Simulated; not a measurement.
# InAu2Gd, PBE: a self-consistent calculation at fixed positions

Program: an electronic-structure code (development build), plane waves with its own PAW datasets. The cell is a known structure type with other elements put in, then strained and with its atoms displaced. It was generated, and needn't be a real material.

## Input

Lengths are in Å, energies in eV and positions fractional. Keys for the starting density, mixing and convergence are left out.

```yaml
crystal:
  lattice:
    - [-0.093082, 3.649031, 3.494026]
    - [3.381138, -0.087207, 3.488151]
    - [3.311515, 3.573534, -0.017584]
  atoms:
    - { symbol: In, position: [0.495825, 0.495004, 0.513802] }
    - { symbol: Au, position: [0.247091, 0.256498, 0.259381] }
    - { symbol: Au, position: [0.752674, 0.748636, 0.77407] }
    - { symbol: Gd, position: [0.002047, 0.982683, 0.980749] }
kpoints:
  mp_grid: { grid: [5, 5, 5], shift: [0.0, 0.0, 0.0] }
magnetization:
  spin_polarized: false
scf:
  occupations: { method: fermi_dirac }
  lower_state_search: "off"
hamiltonian:
  pseudopotentials: { kind: paw }
  xc: pbe
basis:
  ecutwfc: 420
```

## Result

- Free energy: -41224.2169 eV per cell, -10306.0542 eV per atom (its zero depends on the PAW datasets)
- Energy extrapolated to zero smearing: -41223.7768 eV per cell
- Valence electrons: 69
- k-points at the start of the run: 63
- Spin: not polarised

Electrons near each atom are the smooth valence density's integral over a sphere (radii in Å: In 1.40, Au 1.40, Gd 1.40). The spheres may overlap, only waves up to 11 Å⁻¹ are summed, and the values aren't ionic charges.

| Atom | Electrons |
|---|---|
| In 1 | 11.44 |
| Au 2 | 17.87 |
| Au 3 | 17.88 |
| Gd 4 | 15.92 |

Long-wave Fourier components of the smooth valence density, as its integral over the cell times exp(-iG·r), in electrons:

| h k l | d, Å | Re | Im |
|---|---|---|---|
| 1 0 0 | 4.121 | 4.16 | -0.42 |
| 0 1 0 | 4.110 | 2.85 | 1.15 |
| 0 0 1 | 4.005 | 4.84 | 2.24 |
| 1 1 1 | 3.978 | 2.15 | 3.20 |
| 1 0 1 | 3.652 | -6.11 | 3.64 |
| 1 1 0 | 3.500 | -6.16 | 2.05 |
| 0 1 1 | 3.390 | -6.10 | 5.34 |
| 1 -1 0 | 2.544 | 35.1 | -0.79 |
| 0 1 -1 | 2.531 | 34.8 | 2.39 |
| 2 1 1 | 2.522 | 34.5 | -0.57 |
| 1 0 -1 | 2.443 | 33.3 | 1.54 |
| 1 1 2 | 2.429 | 32.2 | -2.06 |
| 1 2 1 | 2.427 | 32.6 | 0.18 |
| 1 -1 1 | 2.208 | 3.68 | 0.37 |

This state isn't known to be the ground state.
